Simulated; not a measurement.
# La2Au2Ge2, RPBE: a self-consistent calculation at fixed positions

Program: an electronic-structure code (development build), plane waves with its own PAW datasets. The cell is a known structure type with other elements put in, at an estimated volume. It was generated, and needn't be a real material.

## Input

Lengths are in Å, energies in eV and positions fractional. Keys for the starting density, mixing and convergence are left out.

```yaml
crystal:
  lattice:
    - [4.584262, 0.0, 0.0]
    - [-2.292131, 3.97009, 0.0]
    - [0.0, 0.0, 7.533772]
  atoms:
    - { symbol: La, position: [0.0, 0.0, 0.9628] }
    - { symbol: La, position: [0.0, 0.0, 0.4628] }
    - { symbol: Au, position: [0.3333, 0.6667, 0.25] }
    - { symbol: Au, position: [0.6666, 0.3333, 0.75] }
    - { symbol: Ge, position: [0.3333, 0.6667, 0.6705] }
    - { symbol: Ge, position: [0.6666, 0.3333, 0.1705] }
kpoints:
  mp_grid: { grid: [5, 5, 3], shift: [0.0, 0.0, 0.5] }
magnetization:
  spin_polarized: false
scf:
  occupations: { method: fermi_dirac }
  lower_state_search: "off"
hamiltonian:
  pseudopotentials: { kind: paw }
  xc: rpbe
basis:
  ecutwfc: 420
```

## Result

- Free energy: -47452.8274 eV per cell, -7908.8046 eV per atom (its zero depends on the PAW datasets)
- Energy extrapolated to zero smearing: -47452.8119 eV per cell
- Valence electrons: 88
- k-points at the start of the run: 24
- Spin: not polarised

Electrons near each atom are the smooth valence density's integral over a sphere (radii in Å: La 1.40, Au 1.40, Ge 1.40). The spheres may overlap, only waves up to 11 Å⁻¹ are summed, and the values aren't ionic charges.

| Atom | Electrons |
|---|---|
| La 1 | 8.25 |
| La 2 | 8.25 |
| Au 3 | 17.94 |
| Au 4 | 17.94 |
| Ge 5 | 12.94 |
| Ge 6 | 12.94 |

Long-wave Fourier components of the smooth valence density, as its integral over the cell times exp(-iG·r), in electrons:

| h k l | d, Å | Re | Im |
|---|---|---|---|
| 0 1 0 | 3.970 | -13.6 | 0.00 |
| 1 0 0 | 3.970 | -13.6 | -0.01 |
| 1 -1 0 | 3.970 | -13.6 | -0.01 |
| 0 0 2 | 3.767 | -29.5 | -13.3 |
| 0 1 1 | 3.512 | 6.96 | -8.79 |
| 0 1 -1 | 3.512 | -6.96 | -8.79 |
| 1 0 1 | 3.512 | -6.96 | 8.79 |
| 1 0 -1 | 3.512 | 6.95 | 8.80 |
| 1 -1 1 | 3.512 | 6.96 | -8.79 |
| 1 -1 -1 | 3.512 | -6.95 | -8.80 |
| 0 1 2 | 2.733 | 21.6 | 10.7 |
| 0 1 -2 | 2.733 | 21.6 | -10.7 |
| 1 0 2 | 2.733 | 21.6 | 10.7 |
| 1 0 -2 | 2.733 | 21.6 | -10.7 |

This state isn't known to be the ground state.
